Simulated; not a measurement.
# CuF3, PBE +U: a self-consistent calculation at fixed positions

Program: an electronic-structure code (development build), plane waves with its own PAW datasets. The cell is a known structure type with other elements put in, at an estimated volume. It was generated, and needn't be a real material.

## Input

Lengths are in Å, energies in eV and positions fractional. Keys for the starting density, mixing and convergence are left out.

```yaml
crystal:
  lattice:
    - [3.73388625, 0.0, 0.0]
    - [0.0, 3.73388625, 0.0]
    - [0.0, 0.0, 3.73388625]
  atoms:
    - { symbol: Cu, position: [0.0, 0.0, 0.0], spin: 2.0 }
    - { symbol: F, position: [0.5, 0.0, 0.0] }
    - { symbol: F, position: [0.0, 0.5, 0.0] }
    - { symbol: F, position: [0.0, 0.0, 0.5] }
kpoints:
  mp_grid: { grid: [5, 5, 5], shift: [0.5, 0.5, 0.5] }
magnetization:
  spin_polarized: true
scf:
  occupations: { method: gaussian, width: 0.0696 }
hamiltonian:
  pseudopotentials: { kind: paw }
  xc: pbe
  hubbard:
    projectors: all-electron-ortho-atomic
    sites: [{ species: Cu, l: d, u_eff: 2.67 }]
basis:
  ecutwfc: 420
```

## Result

- Free energy: -9046.1604 eV per cell, -2261.5401 eV per atom (its zero depends on the PAW datasets)
- Energy extrapolated to zero smearing: -9046.1585 eV per cell
- Valence electrons: 40
- k-points at the start of the run: 10
- Spin: collinear
- Total spin moment of the cell: about 0.1 μB

Electrons near each atom are the smooth valence density's integral over a sphere (radii in Å: Cu 1.40, F 0.96). The spheres may overlap, only waves up to 11 Å⁻¹ are summed, and the values aren't ionic charges. The spin moments are the program's own, from other spheres that don't overlap.

| Atom | Electrons | Spin moment, μB |
|---|---|---|
| Cu 1 | 19.78 | 0.05 |
| F 2 | 6.68 | 0.01 |
| F 3 | 6.68 | 0.01 |
| F 4 | 6.68 | 0.01 |

Eigenvalues of the Hubbard occupation matrices (spin up; spin down):

- Cu 1 3d: 0.77 0.77 0.99 0.99 0.99; 0.74 0.74 0.99 0.99 0.99

Long-wave Fourier components of the smooth valence density, as its integral over the cell times exp(-iG·r), in electrons:

| h k l | d, Å | Re | Im |
|---|---|---|---|
| 0 0 1 | 3.734 | 21.4 | 0.00 |
| 0 1 0 | 3.734 | 21.4 | 0.00 |
| 1 0 0 | 3.734 | 21.4 | 0.00 |
| 0 1 1 | 2.640 | 8.37 | 0.00 |
| 0 1 -1 | 2.640 | 8.37 | 0.00 |
| 1 0 1 | 2.640 | 8.37 | 0.00 |
| 1 0 -1 | 2.640 | 8.37 | 0.00 |
| 1 1 0 | 2.640 | 8.37 | 0.00 |
| 1 -1 0 | 2.640 | 8.37 | 0.00 |
| 1 1 1 | 2.156 | -0.86 | 0.00 |
| 1 1 -1 | 2.156 | -0.86 | 0.00 |
| 1 -1 1 | 2.156 | -0.86 | 0.00 |
| 1 -1 -1 | 2.156 | -0.86 | 0.00 |
| 0 0 2 | 1.867 | 21.7 | 0.00 |

This state isn't known to be the ground state.
